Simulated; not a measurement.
# YCuGa3, a composed functional +U: a self-consistent calculation at fixed positions

Program: an electronic-structure code (development build), plane waves with its own PAW datasets. The cell is a known structure type with other elements put in, then strained and with its atoms displaced. It was generated, and needn't be a real material.

## Input

Lengths are in Å, energies in eV and positions fractional. Keys for the starting density, mixing and convergence are left out.

```yaml
crystal:
  lattice:
    - [0.069567, 4.021735, 0.043825]
    - [4.363391, 0.069567, 0.032166]
    - [2.176111, 1.990651, -5.364194]
  atoms:
    - { symbol: "Y", position: [0.166509, 0.111893, 0.722215] }
    - { symbol: Cu, position: [0.481237, 0.559164, 0.966959] }
    - { symbol: Ga, position: [0.931983, 0.402738, 0.23356] }
    - { symbol: Ga, position: [0.360659, 0.908569, 0.233514] }
    - { symbol: Ga, position: [0.737629, 0.73308, 0.504923] }
kpoints:
  mp_grid: { grid: [5, 5, 4], shift: [0.0, 0.0, 0.0] }
magnetization:
  spin_polarized: false
scf:
  occupations: { method: tetrahedron }
  lower_state_search: "off"
hamiltonian:
  pseudopotentials: { kind: paw }
  xc: { exchange: r2scan, correlation: pbesol }
  hubbard:
    projectors: all-electron-ortho-atomic
    sites: [{ species: "Y", l: d, u_eff: 4.14 }]
basis:
  ecutwfc: 500
```

## Result

- Free energy: -21887.5058 eV per cell, -4377.5012 eV per atom (its zero depends on the PAW datasets)
- Valence electrons: 69
- k-points at the start of the run: 51
- Spin: not polarised

Electrons near each atom are the smooth valence density's integral over a sphere (radii in Å: Y 1.40, Cu 1.40, Ga 1.40). The spheres may overlap, only waves up to 11 Å⁻¹ are summed, and the values aren't ionic charges.

| Atom | Electrons |
|---|---|
| Y 1 | 8.59 |
| Cu 2 | 18.78 |
| Ga 3 | 12.21 |
| Ga 4 | 12.22 |
| Ga 5 | 12.38 |

Eigenvalues of the Hubbard occupation matrices (for one spin):

- Y 1 4d: 0.11 0.12 0.16 0.19 0.23

Long-wave Fourier components of the smooth valence density, as its integral over the cell times exp(-iG·r), in electrons:

| h k l | d, Å | Re | Im |
|---|---|---|---|
| 0 0 1 | 5.401 | 6.51 | -10.7 |
| 0 1 0 | 4.064 | -10.9 | 11.7 |
| 0 1 1 | 4.024 | -12.2 | -2.20 |
| 1 0 0 | 3.793 | -10.8 | -0.85 |
| 1 0 1 | 3.742 | -13.1 | -14.4 |
| 1 1 1 | 3.006 | 11.3 | 4.70 |
| 1 -1 0 | 2.908 | 8.82 | 3.83 |
| 0 1 -1 | 2.796 | -13.9 | -3.81 |
| 0 1 2 | 2.757 | -19.0 | 9.90 |
| 1 0 -1 | 2.710 | -13.9 | -6.94 |
| 0 0 2 | 2.700 | 0.32 | 0.00 |
| 1 1 0 | 2.655 | -1.21 | -25.1 |
| 1 0 2 | 2.655 | -18.2 | 6.79 |
| 1 1 2 | 2.598 | 6.29 | 21.6 |

This state isn't known to be the ground state.
